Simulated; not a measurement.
# Sc4Ge8Rh4, PBE: a self-consistent calculation at fixed positions

Program: an electronic-structure code (development build), plane waves with its own PAW datasets. The cell is a known structure type with other elements put in, then strained and with its atoms displaced. It was generated, and needn't be a real material.

## Input

Lengths are in Å, energies in eV and positions fractional. Keys for the starting density, mixing and convergence are left out.

```yaml
crystal:
  lattice:
    - [6.504152, -0.000211, -0.016835]
    - [-0.000135, 4.149487, 0.00911]
    - [-0.025465, 0.02154, 9.818431]
  atoms:
    - { symbol: Sc, position: [0.211489, 0.259411, 0.313516] }
    - { symbol: Sc, position: [0.252735, 0.742584, 0.825652] }
    - { symbol: Sc, position: [0.74008, 0.279107, 0.175805] }
    - { symbol: Sc, position: [0.759018, 0.740105, 0.675978] }
    - { symbol: Ge, position: [0.228524, 0.240133, 0.019838] }
    - { symbol: Ge, position: [0.246006, 0.748677, 0.527728] }
    - { symbol: Ge, position: [0.73214, 0.249631, 0.470395] }
    - { symbol: Ge, position: [0.77681, 0.762466, 0.974077] }
    - { symbol: Rh, position: [0.591217, 0.241604, 0.896685] }
    - { symbol: Rh, position: [0.912635, 0.758055, 0.405134] }
    - { symbol: Rh, position: [0.069956, 0.220335, 0.612611] }
    - { symbol: Rh, position: [0.424351, 0.714655, 0.0984] }
    - { symbol: Ge, position: [0.948314, 0.259307, 0.837491] }
    - { symbol: Ge, position: [0.540385, 0.767683, 0.339108] }
    - { symbol: Ge, position: [0.463413, 0.264166, 0.661571] }
    - { symbol: Ge, position: [0.040902, 0.779093, 0.16679] }
kpoints:
  mp_grid: { grid: [3, 4, 2], shift: [0.0, 0.5, 0.5] }
magnetization:
  spin_polarized: false
scf:
  occupations: { method: fermi_dirac }
  lower_state_search: "off"
hamiltonian:
  pseudopotentials: { kind: paw }
  xc: pbe
basis:
  ecutwfc: 420
```

## Result

- Free energy: -68525.7843 eV per cell, -4282.8615 eV per atom (its zero depends on the PAW datasets)
- Energy extrapolated to zero smearing: -68525.7072 eV per cell
- Valence electrons: 224
- k-points at the start of the run: 12
- Spin: not polarised

Electrons near each atom are the smooth valence density's integral over a sphere (radii in Å: Sc 1.40, Ge 1.40, Rh 1.40). The spheres may overlap, only waves up to 11 Å⁻¹ are summed, and the values aren't ionic charges.

| Atom | Electrons |
|---|---|
| Sc 1 | 9.59 |
| Sc 2 | 9.56 |
| Sc 3 | 9.58 |
| Sc 4 | 9.59 |
| Ge 5 | 13.19 |
| Ge 6 | 13.18 |
| Ge 7 | 13.23 |
| Ge 8 | 13.24 |
| Rh 9 | 16.54 |
| Rh 10 | 16.62 |
| Rh 11 | 16.52 |
| Rh 12 | 16.46 |
| Ge 13 | 13.40 |
| Ge 14 | 13.17 |
| Ge 15 | 13.18 |
| Ge 16 | 13.25 |

Long-wave Fourier components of the smooth valence density, as its integral over the cell times exp(-iG·r), in electrons:

| h k l | d, Å | Re | Im |
|---|---|---|---|
| 0 0 1 | 9.818 | 0.78 | 1.72 |
| 1 0 0 | 6.504 | 4.89 | 4.00 |
| 1 0 -1 | 5.435 | -12.5 | -1.68 |
| 1 0 1 | 5.409 | -13.5 | -0.62 |
| 0 0 2 | 4.909 | 17.7 | 0.23 |
| 0 1 0 | 4.149 | 1.26 | -0.18 |
| 1 0 -2 | 3.928 | 23.9 | 1.26 |
| 1 0 2 | 3.909 | -24.6 | 1.49 |
| 0 1 1 | 3.828 | 30.7 | -1.76 |
| 0 1 -1 | 3.816 | -35.4 | -1.87 |
| 1 -1 0 | 3.498 | 3.74 | -0.12 |
| 1 1 0 | 3.498 | 7.53 | 0.16 |
| 1 -1 -1 | 3.302 | 3.86 | 4.60 |
| 1 1 1 | 3.296 | -5.14 | -0.29 |

This state isn't known to be the ground state.
